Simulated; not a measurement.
# Sc2Cl6Rh, r2SCAN with spin-orbit coupling: a self-consistent calculation at fixed positions

Program: an electronic-structure code (development build), plane waves with its own PAW datasets. The cell is a known structure type with other elements put in, then strained and with its atoms displaced. It was generated, and needn't be a real material.

## Input

Lengths are in Å, energies in eV and positions fractional. Keys for the starting density, mixing and convergence are left out.

```yaml
crystal:
  lattice:
    - [-0.090628, 4.690163, 4.604901]
    - [4.621396, -0.075104, 4.589378]
    - [4.658079, 4.711323, -0.111788]
  atoms:
    - { symbol: Sc, position: [0.254137, 0.252043, 0.244812] }
    - { symbol: Sc, position: [0.74515, 0.747092, 0.759397] }
    - { symbol: Cl, position: [0.763201, 0.234375, 0.235384] }
    - { symbol: Cl, position: [0.238474, 0.769716, 0.23446] }
    - { symbol: Cl, position: [0.225139, 0.782209, 0.768876] }
    - { symbol: Cl, position: [0.764584, 0.227189, 0.774265] }
    - { symbol: Cl, position: [0.230531, 0.235874, 0.766446] }
    - { symbol: Cl, position: [0.771501, 0.772113, 0.226969] }
    - { symbol: Rh, position: [0.99127, 0.993706, 0.007875] }
kpoints:
  mp_grid: { grid: [4, 4, 4], shift: [0.5, 0.5, 0.5] }
magnetization:
  noncollinear: true
  spin_orbit: true
scf:
  occupations: { method: fermi_dirac }
hamiltonian:
  pseudopotentials: { kind: paw_fr }
  xc: r2scan
basis:
  ecutwfc: 500
```

## Result

- Free energy: -17193.6905 eV per cell, -1910.4101 eV per atom (its zero depends on the PAW datasets)
- Energy extrapolated to zero smearing: -17193.4441 eV per cell
- Valence electrons: 81
- k-points at the start of the run: 32
- Spin: spinor wavefunctions, with every site's spin moment under 0.01 μB

Electrons near each atom are the smooth valence density's integral over a sphere (radii in Å: Sc 1.40, Cl 1.28, Rh 1.40). The spheres may overlap, only waves up to 11 Å⁻¹ are summed, and the values aren't ionic charges.

| Atom | Electrons |
|---|---|
| Sc 1 | 9.15 |
| Sc 2 | 9.15 |
| Cl 3 | 6.36 |
| Cl 4 | 6.33 |
| Cl 5 | 6.43 |
| Cl 6 | 6.37 |
| Cl 7 | 6.33 |
| Cl 8 | 6.51 |
| Rh 9 | 17.45 |

Long-wave Fourier components of the smooth valence density, as its integral over the cell times exp(-iG·r), in electrons:

| h k l | d, Å | Re | Im |
|---|---|---|---|
| 0 0 1 | 5.483 | 19.3 | -0.75 |
| 1 0 0 | 5.450 | 17.7 | 0.81 |
| 0 1 0 | 5.424 | 18.7 | 0.45 |
| 1 1 1 | 5.310 | 18.0 | 0.54 |
| 1 0 1 | 4.737 | 8.27 | 1.05 |
| 0 1 1 | 4.684 | 8.37 | 0.47 |
| 1 1 0 | 4.651 | 8.22 | 1.38 |
| 0 1 -1 | 3.354 | 17.5 | 1.03 |
| 1 -1 0 | 3.350 | 17.6 | -0.23 |
| 1 0 -1 | 3.346 | 17.4 | 1.39 |
| 1 1 2 | 3.311 | 17.4 | 0.48 |
| 2 1 1 | 3.285 | 17.2 | 1.55 |
| 1 2 1 | 3.256 | 17.3 | 1.64 |
| 1 -1 1 | 2.867 | 10.3 | -0.14 |

A later search on this cell and these settings reached a state 105 meV per atom lower, so the state above isn't the ground state.
